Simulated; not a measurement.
# Zn2Ag2, PBE: a self-consistent calculation at fixed positions

Program: an electronic-structure code (development build), plane waves with its own PAW datasets. The cell is disordered. It was generated, and needn't be a real material.

## Input

Lengths are in Å, energies in eV and positions fractional. Keys for the starting density, mixing and convergence are left out.

```yaml
crystal:
  lattice:
    - [3.402761, 0.278282, 0.714285]
    - [0.115609, 4.078545, 0.413546]
    - [-0.147275, -0.379995, 4.306044]
  atoms:
    - { symbol: Zn, position: [0.829582, 0.390195, 0.419878] }
    - { symbol: Zn, position: [0.510533, 0.239779, 0.938802] }
    - { symbol: Ag, position: [0.931577, 0.693702, 0.91321] }
    - { symbol: Ag, position: [0.389911, 0.949264, 0.451376] }
kpoints:
  mp_grid: { grid: [5, 5, 4], shift: [0.5, 0.0, 0.0] }
magnetization:
  spin_polarized: false
scf:
  occupations: { method: fermi_dirac }
  lower_state_search: "off"
hamiltonian:
  pseudopotentials: { kind: paw }
  xc: pbe
basis:
  ecutwfc: 420
```

## Result

- Free energy: -21818.1500 eV per cell, -5454.5375 eV per atom (its zero depends on the PAW datasets)
- Energy extrapolated to zero smearing: -21818.1336 eV per cell
- Valence electrons: 62
- k-points at the start of the run: 51
- Spin: not polarised

Electrons near each atom are the smooth valence density's integral over a sphere (radii in Å: Zn 1.40, Ag 1.40). The spheres may overlap, only waves up to 11 Å⁻¹ are summed, and the values aren't ionic charges.

| Atom | Electrons |
|---|---|
| Zn 1 | 11.58 |
| Zn 2 | 11.59 |
| Ag 3 | 18.36 |
| Ag 4 | 18.36 |

Long-wave Fourier components of the smooth valence density, as its integral over the cell times exp(-iG·r), in electrons:

| h k l | d, Å | Re | Im |
|---|---|---|---|
| 0 0 1 | 4.267 | -1.01 | 2.27 |
| 0 1 0 | 4.067 | 2.19 | 2.91 |
| 1 0 0 | 3.413 | -2.78 | 5.49 |
| 0 1 -1 | 2.957 | -4.54 | 5.73 |
| 0 1 1 | 2.931 | -13.1 | 0.71 |
| 1 0 1 | 2.907 | 5.76 | 9.67 |
| 1 1 0 | 2.796 | -13.2 | -1.51 |
| 1 1 1 | 2.489 | -15.3 | 25.6 |
| 1 0 -1 | 2.475 | 7.52 | 2.04 |
| 1 -1 0 | 2.465 | -17.0 | -24.6 |
| 1 -1 1 | 2.258 | 19.3 | -3.15 |
| 1 1 -1 | 2.212 | 9.67 | 28.2 |
| 0 0 2 | 2.133 | 19.9 | 23.5 |
| 0 2 0 | 2.034 | -4.77 | 4.99 |

This state isn't known to be the ground state.
